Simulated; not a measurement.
# Pb4Pd2, RPBE: a self-consistent calculation at fixed positions

Program: an electronic-structure code (development build), plane waves with its own PAW datasets. The cell is strained, with displaced atoms. It was generated, and needn't be a real material.

## Input

Lengths are in Å, energies in eV and positions fractional. Keys for the starting density, mixing and convergence are left out.

```yaml
crystal:
  lattice:
    - [-3.383098, 3.409751, 2.915899]
    - [3.372263, -3.394057, 2.884749]
    - [3.400904, 3.411862, -2.897471]
  atoms:
    - { symbol: Pb, position: [0.634236, 0.131619, 0.772151] }
    - { symbol: Pb, position: [0.179392, 0.323205, 0.479184] }
    - { symbol: Pb, position: [0.309617, 0.839548, 0.200719] }
    - { symbol: Pb, position: [0.883033, 0.698543, 0.492355] }
    - { symbol: Pd, position: [0.25515, 0.243826, 0.03737] }
    - { symbol: Pd, position: [0.749401, 0.72593, 0.003272] }
kpoints:
  mp_grid: { grid: [4, 4, 4], shift: [0.0, 0.5, 0.5] }
magnetization:
  spin_polarized: false
scf:
  occupations: { method: fermi_dirac }
  lower_state_search: "off"
hamiltonian:
  pseudopotentials: { kind: paw }
  xc: rpbe
basis:
  ecutwfc: 420
```

## Result

- Free energy: -61647.3798 eV per cell, -10274.5633 eV per atom (its zero depends on the PAW datasets)
- Energy extrapolated to zero smearing: -61647.3328 eV per cell
- Valence electrons: 92
- k-points at the start of the run: 32
- Spin: not polarised

Electrons near each atom are the smooth valence density's integral over a sphere (radii in Å: Pb 1.40, Pd 1.40). The spheres may overlap, only waves up to 11 Å⁻¹ are summed, and the values aren't ionic charges.

| Atom | Electrons |
|---|---|
| Pb 1 | 12.08 |
| Pb 2 | 12.12 |
| Pb 3 | 12.15 |
| Pb 4 | 12.10 |
| Pd 5 | 17.36 |
| Pd 6 | 17.34 |

Long-wave Fourier components of the smooth valence density, as the integral over the cell of the density times exp(-iG·r), in electrons:

| h k l | d, Å | Re | Im |
|---|---|---|---|
| 0 0 1 | 4.819 | 13.3 | -5.33 |
| 1 -1 0 | 4.794 | 19.7 | -6.48 |
| 1 0 0 | 4.431 | 0.91 | -4.22 |
| 1 0 -1 | 4.414 | 6.04 | 4.81 |
| 0 1 -1 | 4.407 | -3.09 | -1.07 |
| 0 1 0 | 4.397 | 2.89 | 1.49 |
| 1 -1 1 | 3.411 | 11.4 | -6.64 |
| 1 -1 -1 | 3.386 | 14.2 | 2.45 |
| 1 1 -1 | 2.900 | 5.08 | -7.02 |
| 1 0 1 | 2.705 | -23.1 | -1.94 |
| 2 -1 0 | 2.700 | 18.6 | -2.77 |
| 0 1 -2 | 2.698 | -14.5 | 3.56 |
| 1 0 -2 | 2.693 | 21.7 | -1.48 |
| 0 1 1 | 2.691 | 12.9 | 2.30 |

This state isn't known to be the ground state.
